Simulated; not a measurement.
# F9RuCs3Co2, PBE: a self-consistent calculation at fixed positions

Program: an electronic-structure code (development build), plane waves with its own PAW datasets. The cell is a crystal's, with a point defect. It was generated, and needn't be a real material.

## Input

Lengths are in Å, energies in eV and positions fractional. Keys for the starting density, mixing and convergence are left out.

```yaml
crystal:
  lattice:
    - [3.035077, 5.440837, -0.03233]
    - [-3.030147, 5.43799, -0.108704]
    - [-2.938861, 1.712634, 7.417975]
  atoms:
    - { symbol: F, position: [0.6979, 0.001712, 0.713072] }
    - { symbol: F, position: [0.264899, 0.047955, 0.69742] }
    - { symbol: F, position: [0.634586, 0.61375, 0.664452] }
    - { symbol: F, position: [0.735015, 0.976533, 0.313725] }
    - { symbol: F, position: [0.292003, 0.965771, 0.313491] }
    - { symbol: F, position: [0.289141, 0.42628, 0.307645] }
    - { symbol: Ru, position: [0.492149, 0.021815, 0.500572] }
    - { symbol: Cs, position: [0.007447, 0.018357, 0.987439] }
    - { symbol: F, position: [0.518955, 0.518372, 0.001402] }
    - { symbol: F, position: [0.001503, 0.452428, 0.04299] }
    - { symbol: F, position: [0.475145, 0.014142, 0.986435] }
    - { symbol: Co, position: [0.350551, 0.212962, 0.10847] }
    - { symbol: Co, position: [0.601609, 0.718648, 0.846974] }
    - { symbol: Cs, position: [0.227349, 0.560893, 0.654025] }
    - { symbol: Cs, position: [0.756566, 0.486529, 0.322237] }
kpoints:
  mp_grid: { grid: [4, 4, 3], shift: [0.0, 0.5, 0.5] }
magnetization:
  spin_polarized: false
scf:
  occupations: { method: fermi_dirac }
  lower_state_search: "off"
hamiltonian:
  pseudopotentials: { kind: paw }
  xc: pbe
basis:
  ecutwfc: 420
```

## Result

- Free energy: -40419.1755 eV per cell, -2694.6117 eV per atom (its zero depends on the PAW datasets)
- Energy extrapolated to zero smearing: -40418.9810 eV per cell
- Valence electrons: 140
- k-points at the start of the run: 24
- Spin: not polarised

Electrons near each atom are the smooth valence density's integral over a sphere (radii in Å: F 0.96, Ru 1.40, Cs 1.40, Co 1.39). The spheres may overlap, only waves up to 11 Å⁻¹ are summed, and the values aren't ionic charges.

| Atom | Electrons |
|---|---|
| F 1 | 6.69 |
| F 2 | 6.71 |
| F 3 | 6.77 |
| F 4 | 6.66 |
| F 5 | 6.68 |
| F 6 | 6.67 |
| Ru 7 | 15.08 |
| Cs 8 | 6.72 |
| F 9 | 6.76 |
| F 10 | 6.72 |
| F 11 | 6.78 |
| Co 12 | 17.26 |
| Co 13 | 17.51 |
| Cs 14 | 6.70 |
| Cs 15 | 6.73 |

Long-wave Fourier components of the smooth valence density, as its integral over the cell times exp(-iG·r), in electrons:

| h k l | d, Å | Re | Im |
|---|---|---|---|
| 0 0 1 | 7.476 | 12.1 | 1.71 |
| 1 1 0 | 5.317 | -40.0 | -11.7 |
| 1 0 0 | 5.168 | -44.2 | -5.90 |
| 0 1 1 | 5.112 | -36.5 | -5.25 |
| 0 1 0 | 4.852 | 16.4 | -0.73 |
| 1 1 1 | 4.843 | 15.1 | -3.46 |
| 1 0 -1 | 4.775 | 16.6 | 5.13 |
| 1 1 -1 | 3.956 | -17.2 | -11.3 |
| 1 0 1 | 3.869 | -14.4 | -10.9 |
| 0 1 2 | 3.784 | -17.9 | -9.02 |
| 0 0 2 | 3.738 | 0.69 | -1.69 |
| 0 1 -1 | 3.482 | 11.7 | -5.43 |
| 1 1 2 | 3.417 | 5.07 | 9.73 |
| 1 0 -2 | 3.409 | 12.7 | -1.43 |

This state isn't known to be the ground state.
